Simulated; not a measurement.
# Rb3F6Tl, HSE06: a self-consistent calculation at fixed positions

Program: an electronic-structure code (development build), plane waves with its own PAW datasets. The cell matches entry 1529657 of the Crystallography Open Database, at 1.020 times its volume per atom.

## Input

Lengths are in Å, energies in eV and positions fractional. Keys for the starting density, mixing and convergence are left out.

```yaml
crystal:
  lattice:
    - [0.0, 6.572167, 0.0]
    - [6.572167, 0.0, 0.0]
    - [3.286084, 3.286084, -4.745447]
  atoms:
    - { symbol: Rb, position: [0.5, 0.5, 0.0] }
    - { symbol: F, position: [0.21, 0.21, 0.58] }
    - { symbol: F, position: [0.79, 0.79, 0.42] }
    - { symbol: Rb, position: [0.75, 0.25, 0.5] }
    - { symbol: Rb, position: [0.25, 0.75, 0.5] }
    - { symbol: F, position: [0.0, 0.29, 0.0] }
    - { symbol: F, position: [0.29, 0.0, 0.0] }
    - { symbol: F, position: [0.0, 0.71, 0.0] }
    - { symbol: F, position: [0.71, 0.0, 0.0] }
    - { symbol: Tl, position: [0.0, 0.0, 0.0] }
kpoints:
  mp_grid: { grid: [2, 2, 2], shift: [0, 0, 0] }
magnetization:
  spin_polarized: false
scf:
  occupations: { method: fermi_dirac, width: 0.0194 }
hamiltonian:
  pseudopotentials: { kind: paw }
  xc: hse06
basis:
  ecutwfc: 420
```

## Result

The hybrid ran on the mesh above. Its free energy and density were then corrected to a 4×4×4 mesh, by adding the change that a PBE run showed between the two meshes.

- Free energy: -26109.6132 eV per cell, -2610.9613 eV per atom (its zero depends on the PAW datasets)
- Valence electrons: 82
- k-points at the start of the run: 4
- Spin: not polarised

Electrons near each atom are the smooth valence density's integral over a sphere (radii in Å: Rb 1.40, F 0.96, Tl 1.40). The spheres may overlap, only waves up to 11 Å⁻¹ are summed, and the values aren't ionic charges.

| Atom | Electrons |
|---|---|
| Rb 1 | 7.45 |
| F 2 | 6.79 |
| F 3 | 6.79 |
| Rb 4 | 7.47 |
| Rb 5 | 7.47 |
| F 6 | 6.83 |
| F 7 | 6.83 |
| F 8 | 6.83 |
| F 9 | 6.83 |
| Tl 10 | 12.58 |

Long-wave Fourier components of the smooth valence density, as its integral over the cell times exp(-iG·r), in electrons:

| h k l | d, Å | Re | Im |
|---|---|---|---|
| 0 1 0 | 5.403 | 16.9 | 0.00 |
| 1 0 0 | 5.403 | 16.9 | 0.00 |
| 0 1 1 | 5.403 | 16.9 | 0.00 |
| 1 0 1 | 5.403 | 16.9 | 0.00 |
| 0 0 1 | 4.745 | 18.0 | 0.00 |
| 1 1 1 | 4.647 | 9.73 | 0.00 |
| 1 -1 0 | 4.647 | 9.73 | 0.00 |
| 1 1 0 | 3.320 | 5.52 | 0.00 |
| 1 -1 1 | 3.320 | 5.52 | 0.00 |
| 1 -1 -1 | 3.320 | 5.52 | 0.00 |
| 1 1 2 | 3.320 | 5.52 | 0.00 |
| 0 2 1 | 3.286 | 34.8 | 0.00 |
| 2 0 1 | 3.286 | 34.8 | 0.00 |
| 0 1 2 | 2.851 | 3.38 | 0.00 |

This state isn't known to be the ground state.
